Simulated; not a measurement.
# P4Co2Tb2, LDA: a self-consistent calculation at fixed positions

Program: an electronic-structure code (development build), plane waves with its own PAW datasets. The cell is a known structure type with other elements put in, at an estimated volume. It was generated, and needn't be a real material.

## Input

Lengths are in Å, energies in eV and positions fractional. Keys for the starting density, mixing and convergence are left out.

```yaml
crystal:
  lattice:
    - [3.948529, 0.0, 0.0]
    - [0.0, 3.948529, 0.0]
    - [0.0, 0.0, 9.119043]
  atoms:
    - { symbol: P, position: [0.75, 0.25, 0.0] }
    - { symbol: P, position: [0.25, 0.75, 0.0] }
    - { symbol: P, position: [0.25, 0.25, 0.6495] }
    - { symbol: P, position: [0.75, 0.75, 0.3505] }
    - { symbol: Co, position: [0.75, 0.25, 0.5] }
    - { symbol: Co, position: [0.25, 0.75, 0.5] }
    - { symbol: Tb, position: [0.25, 0.25, 0.2471] }
    - { symbol: Tb, position: [0.75, 0.75, 0.7529] }
kpoints:
  mp_grid: { grid: [5, 5, 2], shift: [0.5, 0.5, 0.0] }
magnetization:
  spin_polarized: false
scf:
  occupations: { method: fermi_dirac }
  lower_state_search: "off"
hamiltonian:
  pseudopotentials: { kind: paw }
  xc: lda
basis:
  ecutwfc: 420
```

## Result

- Free energy: -32494.5012 eV per cell, -4061.8126 eV per atom (its zero depends on the PAW datasets)
- Energy extrapolated to zero smearing: -32493.6724 eV per cell
- Valence electrons: 92
- k-points at the start of the run: 12
- Spin: not polarised

Electrons near each atom are the smooth valence density's integral over a sphere (radii in Å: P 1.39, Co 1.39, Tb 1.40). The spheres may overlap, only waves up to 11 Å⁻¹ are summed, and the values aren't ionic charges.

| Atom | Electrons |
|---|---|
| P 1 | 4.26 |
| P 2 | 4.26 |
| P 3 | 4.63 |
| P 4 | 4.63 |
| Co 5 | 16.82 |
| Co 6 | 16.82 |
| Tb 7 | 16.93 |
| Tb 8 | 16.93 |

Long-wave Fourier components of the smooth valence density, as its integral over the cell times exp(-iG·r), in electrons:

| h k l | d, Å | Re | Im |
|---|---|---|---|
| 0 0 1 | 9.119 | -28.4 | 0.00 |
| 0 0 2 | 4.559 | 4.20 | 0.00 |
| 0 1 1 | 3.623 | -22.5 | 0.00 |
| 0 1 -1 | 3.623 | 22.5 | 0.00 |
| 1 0 1 | 3.623 | -22.5 | 0.00 |
| 1 0 -1 | 3.623 | 22.5 | 0.00 |
| 0 0 3 | 3.040 | -19.8 | 0.00 |
| 0 1 2 | 2.985 | -4.12 | 0.00 |
| 0 1 -2 | 2.985 | 4.12 | 0.00 |
| 1 0 2 | 2.985 | -4.12 | 0.00 |
| 1 0 -2 | 2.985 | 4.12 | 0.00 |
| 1 1 0 | 2.792 | 2.34 | 0.00 |
| 1 -1 0 | 2.792 | -2.34 | 0.00 |
| 1 1 1 | 2.670 | -19.9 | 0.00 |

This state isn't known to be the ground state.
